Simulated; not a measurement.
# SbMgCu, a composed functional: a self-consistent calculation at fixed positions

Program: an electronic-structure code (development build), plane waves with its own PAW datasets. The cell is strained, with displaced atoms. It was generated, and needn't be a real material.

## Input

Lengths are in Å, energies in eV and positions fractional. Keys for the starting density, mixing and convergence are left out.

```yaml
crystal:
  lattice:
    - [-0.000102, 3.096768, 3.058071]
    - [3.243347, -0.011377, 3.069346]
    - [3.258022, 3.122718, -0.026052]
  atoms:
    - { symbol: Sb, position: [0.01832, 0.991729, 0.031376], spin: 0.0 }
    - { symbol: Mg, position: [0.487885, 0.615383, 0.479339], spin: 0.0 }
    - { symbol: Cu, position: [0.254883, 0.249075, 0.212029], spin: 1.0 }
kpoints:
  mp_grid: { grid: [3, 3, 3], shift: [0, 0, 0] }
magnetization:
  spin_polarized: true
scf:
  occupations: { method: fermi_dirac }
hamiltonian:
  pseudopotentials: { kind: paw }
  xc:
    exchange: pbe
    correlation: pbe
    exx: { coeff: 0.112, omega: 0.157 }
basis:
  ecutwfc: 420
```

## Result

The hybrid ran on the mesh above. Its free energy and density were then corrected to a 5×5×5 mesh, by adding the change that a PBE run showed between the two meshes.

- Free energy: -15035.3772 eV per cell, -5011.7924 eV per atom (its zero depends on the PAW datasets)
- Valence electrons: 44
- k-points at the start of the run: 14
- Spin: collinear, with every site's spin moment under 0.01 μB

Electrons near each atom are the smooth valence density's integral over a sphere (radii in Å: Sb 1.40, Mg 1.40, Cu 1.40). The spheres may overlap, only waves up to 11 Å⁻¹ are summed, and the values aren't ionic charges.

| Atom | Electrons |
|---|---|
| Sb 1 | 13.25 |
| Mg 2 | 9.00 |
| Cu 3 | 18.70 |

Long-wave Fourier components of the smooth valence density, as the integral over the cell of the density times exp(-iG·r), in electrons:

| h k l | d, Å | Re | Im |
|---|---|---|---|
| 0 0 1 | 3.658 | 6.26 | -18.4 |
| 0 1 0 | 3.635 | 4.72 | -10.1 |
| 1 0 0 | 3.617 | 2.10 | -17.5 |
| 1 1 1 | 3.616 | -0.06 | 16.5 |
| 0 1 1 | 3.251 | 0.76 | -9.17 |
| 1 0 1 | 3.115 | 1.21 | -4.39 |
| 1 1 0 | 3.076 | -0.06 | -4.56 |
| 1 1 2 | 2.254 | 22.9 | 0.17 |
| 1 -1 0 | 2.244 | 23.2 | 2.85 |
| 1 0 -1 | 2.240 | 24.7 | -3.09 |
| 1 2 1 | 2.229 | 20.4 | -4.45 |
| 0 1 -1 | 2.202 | 22.1 | -5.80 |
| 2 1 1 | 2.176 | 23.3 | -2.71 |
| 0 1 2 | 1.950 | -5.01 | 10.4 |

This state isn't known to be the ground state.
